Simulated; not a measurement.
# KSmS2, r2SCAN: a self-consistent calculation at fixed positions

Program: an electronic-structure code (development build), plane waves with its own PAW datasets. The cell is strained, with displaced atoms. It was generated, and needn't be a real material.

## Input

Lengths are in Å, energies in eV and positions fractional. Keys for the starting density, mixing and convergence are left out.

```yaml
crystal:
  lattice:
    - [2.023881, 3.583966, -0.011673]
    - [-1.957511, 3.545646, 0.02322]
    - [-0.083954, -2.364724, 7.175972]
  atoms:
    - { symbol: K, position: [0.96081, 0.071941, 0.980998] }
    - { symbol: Sm, position: [0.524019, 0.556399, 0.495933] }
    - { symbol: S, position: [0.198426, 0.231891, 0.720089] }
    - { symbol: S, position: [0.726279, 0.791893, 0.316531] }
kpoints:
  mp_grid: { grid: [5, 5, 3], shift: [0.5, 0.5, 0.5] }
magnetization:
  spin_polarized: false
scf:
  occupations: { method: fermi_dirac }
  lower_state_search: standard
hamiltonian:
  pseudopotentials: { kind: paw }
  xc: r2scan
basis:
  ecutwfc: 500
```

## Result

- Free energy: -11614.4853 eV per cell, -2903.6213 eV per atom (its zero depends on the PAW datasets)
- Energy extrapolated to zero smearing: -11614.3656 eV per cell
- Valence electrons: 37
- k-points at the start of the run: 38
- Spin: not polarised

Electrons near each atom are the smooth valence density's integral over a sphere (radii in Å: K 1.40, Sm 1.40, S 1.32). The spheres may overlap, only waves up to 11 Å⁻¹ are summed, and the values aren't ionic charges.

| Atom | Electrons |
|---|---|
| K 1 | 7.89 |
| Sm 2 | 13.82 |
| S 3 | 5.45 |
| S 4 | 5.53 |

Long-wave Fourier components of the smooth valence density, as its integral over the cell times exp(-iG·r), in electrons:

| h k l | d, Å | Re | Im |
|---|---|---|---|
| 0 0 1 | 7.179 | -9.31 | 0.98 |
| 0 0 2 | 3.590 | 10.1 | 3.21 |
| 1 1 -1 | 3.514 | -2.86 | 3.25 |
| 1 0 0 | 3.451 | -3.55 | 3.00 |
| 0 1 0 | 3.413 | -2.73 | 0.80 |
| 1 1 0 | 3.387 | 7.67 | -6.87 |
| 1 0 -1 | 3.345 | 8.96 | -3.17 |
| 0 1 -1 | 3.268 | 7.08 | -6.68 |
| 1 1 -2 | 2.967 | 16.4 | -4.67 |
| 0 1 1 | 2.926 | 17.2 | -5.21 |
| 1 0 1 | 2.919 | 17.7 | 1.29 |
| 1 1 1 | 2.751 | 0.11 | 3.42 |
| 1 0 -2 | 2.736 | -1.07 | 2.68 |
| 0 1 -2 | 2.670 | -1.79 | 0.47 |

This state isn't known to be the ground state.
